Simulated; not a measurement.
# B4Ni2W4, r2SCAN: a self-consistent calculation at fixed positions

Program: an electronic-structure code (development build), plane waves with its own PAW datasets. The cell is a known structure type with other elements put in, at an estimated volume. It was generated, and needn't be a real material.

## Input

Lengths are in Å, energies in eV and positions fractional. Keys for the starting density, mixing and convergence are left out.

```yaml
crystal:
  lattice:
    - [5.74401, 0.0, 0.0]
    - [0.0, 5.74401, 0.0]
    - [0.0, 0.0, 3.192014]
  atoms:
    - { symbol: B, position: [0.394, 0.894, 0.0] }
    - { symbol: B, position: [0.106, 0.394, 0.0] }
    - { symbol: B, position: [0.606, 0.106, 0.0] }
    - { symbol: B, position: [0.894, 0.606, 0.0] }
    - { symbol: Ni, position: [0.0, 0.0, 0.0] }
    - { symbol: Ni, position: [0.5, 0.5, 0.0] }
    - { symbol: W, position: [0.183, 0.683, 0.5] }
    - { symbol: W, position: [0.317, 0.183, 0.5] }
    - { symbol: W, position: [0.817, 0.317, 0.5] }
    - { symbol: W, position: [0.683, 0.817, 0.5] }
kpoints:
  mp_grid: { grid: [3, 3, 6], shift: [0.5, 0.5, 0.5] }
magnetization:
  spin_polarized: false
scf:
  occupations: { method: fermi_dirac }
  lower_state_search: "off"
hamiltonian:
  pseudopotentials: { kind: paw }
  xc: r2scan
basis:
  ecutwfc: 500
```

## Result

- Free energy: -53909.5712 eV per cell, -5390.9571 eV per atom (its zero depends on the PAW datasets)
- Energy extrapolated to zero smearing: -53909.5307 eV per cell
- Valence electrons: 104
- k-points at the start of the run: 9
- Spin: not polarised

Electrons near each atom are the smooth valence density's integral over a sphere (radii in Å: B 1.15, Ni 1.38, W 1.40). The spheres may overlap, only waves up to 11 Å⁻¹ are summed, and the values aren't ionic charges.

| Atom | Electrons |
|---|---|
| B 1 | 3.35 |
| B 2 | 3.35 |
| B 3 | 3.35 |
| B 4 | 3.35 |
| Ni 5 | 18.24 |
| Ni 6 | 18.24 |
| W 7 | 12.75 |
| W 8 | 12.75 |
| W 9 | 12.75 |
| W 10 | 12.75 |

Long-wave Fourier components of the smooth valence density, as the integral over the cell of the density times exp(-iG·r), in electrons:

| h k l | d, Å | Re | Im |
|---|---|---|---|
| 1 1 0 | 4.062 | 19.4 | 0.00 |
| 1 -1 0 | 4.062 | 19.4 | 0.00 |
| 0 0 1 | 3.192 | 2.67 | 0.00 |
| 0 2 0 | 2.872 | 9.45 | 0.00 |
| 2 0 0 | 2.872 | 9.45 | 0.00 |
| 1 2 0 | 2.569 | -13.8 | 0.00 |
| 1 -2 0 | 2.569 | 13.8 | 0.00 |
| 2 1 0 | 2.569 | 13.8 | 0.00 |
| 2 -1 0 | 2.569 | -13.8 | 0.00 |
| 1 1 1 | 2.510 | 26.0 | 0.00 |
| 1 1 -1 | 2.510 | 26.0 | 0.00 |
| 1 -1 1 | 2.510 | 26.0 | 0.00 |
| 1 -1 -1 | 2.510 | 26.0 | 0.00 |
| 0 2 1 | 2.135 | 34.4 | 0.00 |

This state isn't known to be the ground state. Spin polarisation was switched off, and a magnetic state may lie much lower.
